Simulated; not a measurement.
# Ag2Ga2Se4S, a composed functional: a self-consistent calculation at fixed positions

Program: an electronic-structure code (development build), plane waves with its own PAW datasets. The cell is a crystal's, with a point defect. It was generated, and needn't be a real material.

## Input

Lengths are in Å, energies in eV and positions fractional. Keys for the starting density, mixing and convergence are left out.

```yaml
crystal:
  lattice:
    - [-0.001879, 6.211344, -0.011663]
    - [6.206934, -0.001879, 0.00225]
    - [3.100478, 3.115355, -5.650301]
  atoms:
    - { symbol: Ag, position: [0.990979, 0.992834, 0.002819] }
    - { symbol: Ag, position: [0.783152, 0.250853, 0.483514] }
    - { symbol: Ga, position: [0.493554, 0.515873, 0.007576] }
    - { symbol: Ga, position: [0.229786, 0.725494, 0.490087] }
    - { symbol: Se, position: [0.36474, 0.389439, 0.73826] }
    - { symbol: Se, position: [0.587489, 0.121299, 0.26557] }
    - { symbol: Se, position: [0.846608, 0.868269, 0.76721] }
    - { symbol: Se, position: [0.131611, 0.635764, 0.240138] }
    - { symbol: S, position: [0.783147, 0.772061, 0.484428] }
kpoints:
  mp_grid: { grid: [4, 4, 3], shift: [0.5, 0.5, 0.5] }
magnetization:
  spin_polarized: false
scf:
  occupations: { method: fermi_dirac }
  lower_state_search: "off"
hamiltonian:
  pseudopotentials: { kind: paw }
  xc: { exchange: b88, correlation: pbe }
basis:
  ecutwfc: 420
```

## Result

- Free energy: -45629.2046 eV per cell, -5069.9116 eV per atom (its zero depends on the PAW datasets)
- Energy extrapolated to zero smearing: -45629.1397 eV per cell
- Valence electrons: 134
- k-points at the start of the run: 24
- Spin: not polarised

Electrons near each atom are the smooth valence density's integral over a sphere (radii in Å: Ag 1.40, Ga 1.40, Se 1.40, S 1.32). The spheres may overlap, only waves up to 11 Å⁻¹ are summed, and the values aren't ionic charges.

| Atom | Electrons |
|---|---|
| Ag 1 | 18.09 |
| Ag 2 | 18.07 |
| Ga 3 | 11.97 |
| Ga 4 | 11.93 |
| Se 5 | 14.96 |
| Se 6 | 14.96 |
| Se 7 | 15.08 |
| Se 8 | 15.18 |
| S 9 | 5.26 |

Long-wave Fourier components of the smooth valence density, as its integral over the cell times exp(-iG·r), in electrons:

| h k l | d, Å | Re | Im |
|---|---|---|---|
| 0 0 1 | 5.646 | -4.62 | -3.74 |
| 1 0 1 | 5.451 | 0.27 | -7.47 |
| 0 1 0 | 5.441 | 3.76 | 3.16 |
| 0 1 1 | 5.438 | 5.80 | 4.04 |
| 1 0 0 | 5.434 | 7.28 | 7.96 |
| 1 -1 0 | 4.392 | 4.30 | 5.50 |
| 1 1 1 | 4.389 | 4.49 | -3.31 |
| 1 -1 1 | 3.472 | 38.4 | 46.6 |
| 1 1 2 | 3.469 | 45.4 | -43.6 |
| 1 1 0 | 3.462 | 39.2 | 48.2 |
| 1 -1 -1 | 3.461 | 50.0 | -48.5 |
| 1 0 2 | 3.224 | 3.79 | 9.53 |
| 0 1 -1 | 3.219 | 6.07 | 6.98 |
| 0 1 2 | 3.217 | 4.16 | 4.51 |

This state isn't known to be the ground state.
